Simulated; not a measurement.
# Ag2Cu4Ga2Se8, a composed functional: a self-consistent calculation at fixed positions

Program: an electronic-structure code (development build), plane waves with its own PAW datasets. The cell is a known structure type with other elements put in, then strained and with its atoms displaced. It was generated, and needn't be a real material.

## Input

Lengths are in Å, energies in eV and positions fractional. Keys for the starting density, mixing and convergence are left out.

```yaml
crystal:
  lattice:
    - [7.990089, -0.059704, -0.108684]
    - [-0.050901, 6.921896, -0.0282]
    - [-0.088146, -0.026827, 6.483628]
  atoms:
    - { symbol: Ag, position: [0.990778, 0.335842, 0.460538] }
    - { symbol: Ag, position: [0.530923, 0.61579, 0.039419] }
    - { symbol: Cu, position: [0.258481, 0.792046, 0.521411] }
    - { symbol: Cu, position: [0.222883, 0.153279, 0.021577] }
    - { symbol: Cu, position: [0.713485, 0.85646, 0.494385] }
    - { symbol: Cu, position: [0.774246, 0.156942, 0.025268] }
    - { symbol: Ga, position: [0.496726, 0.376942, 0.534561] }
    - { symbol: Ga, position: [0.979049, 0.664379, 0.990481] }
    - { symbol: Se, position: [0.255617, 0.210886, 0.465999] }
    - { symbol: Se, position: [0.232787, 0.813394, 0.862903] }
    - { symbol: Se, position: [0.739069, 0.173556, 0.419844] }
    - { symbol: Se, position: [0.772505, 0.830609, 0.867985] }
    - { symbol: Se, position: [0.048815, 0.696609, 0.323773] }
    - { symbol: Se, position: [0.508281, 0.34145, 0.850025] }
    - { symbol: Se, position: [0.468595, 0.6972, 0.359636] }
    - { symbol: Se, position: [0.952207, 0.366878, 0.878958] }
kpoints:
  mp_grid: { grid: [3, 3, 3], shift: [0.5, 0.5, 0.0] }
magnetization:
  spin_polarized: false
scf:
  occupations: { method: cold, width: 0.0903 }
  lower_state_search: "off"
hamiltonian:
  pseudopotentials: { kind: paw }
  xc: { exchange: { slater: 0.63, b88: 0.37 }, correlation: lyp }
basis:
  ecutwfc: 420
```

## Result

- Free energy: -91805.1107 eV per cell, -5737.8194 eV per atom (its zero depends on the PAW datasets)
- Energy extrapolated to zero smearing: -91805.1120 eV per cell
- Valence electrons: 268
- k-points at the start of the run: 14
- Spin: not polarised

Electrons near each atom are the smooth valence density's integral over a sphere (radii in Å: Ag 1.40, Cu 1.40, Ga 1.40, Se 1.40). The spheres may overlap, only waves up to 11 Å⁻¹ are summed, and the values aren't ionic charges.

| Atom | Electrons |
|---|---|
| Ag 1 | 18.32 |
| Ag 2 | 18.42 |
| Cu 3 | 19.08 |
| Cu 4 | 18.05 |
| Cu 5 | 18.53 |
| Cu 6 | 18.48 |
| Ga 7 | 12.62 |
| Ga 8 | 12.81 |
| Se 9 | 15.13 |
| Se 10 | 15.09 |
| Se 11 | 15.25 |
| Se 12 | 15.22 |
| Se 13 | 15.25 |
| Se 14 | 15.41 |
| Se 15 | 15.51 |
| Se 16 | 15.18 |

Long-wave Fourier components of the smooth valence density, as its integral over the cell times exp(-iG·r), in electrons:

| h k l | d, Å | Re | Im |
|---|---|---|---|
| 1 0 0 | 7.987 | 2.10 | 3.03 |
| 0 1 0 | 6.921 | -4.87 | 3.84 |
| 0 0 1 | 6.482 | -4.25 | 0.58 |
| 1 -1 0 | 5.270 | -4.63 | 15.6 |
| 1 1 0 | 5.192 | 16.7 | -4.33 |
| 1 0 -1 | 5.101 | 9.57 | 15.6 |
| 1 0 1 | 4.967 | 7.76 | 9.77 |
| 0 1 -1 | 4.751 | -9.68 | -5.70 |
| 0 1 1 | 4.711 | 0.52 | -4.44 |
| 1 -1 -1 | 4.112 | -2.17 | -24.1 |
| 1 1 -1 | 4.101 | 10.4 | -5.10 |
| 1 -1 1 | 4.066 | 31.4 | -15.5 |
| 1 1 1 | 4.005 | -0.63 | -6.27 |
| 2 0 0 | 3.994 | -17.0 | -3.39 |

This state isn't known to be the ground state.
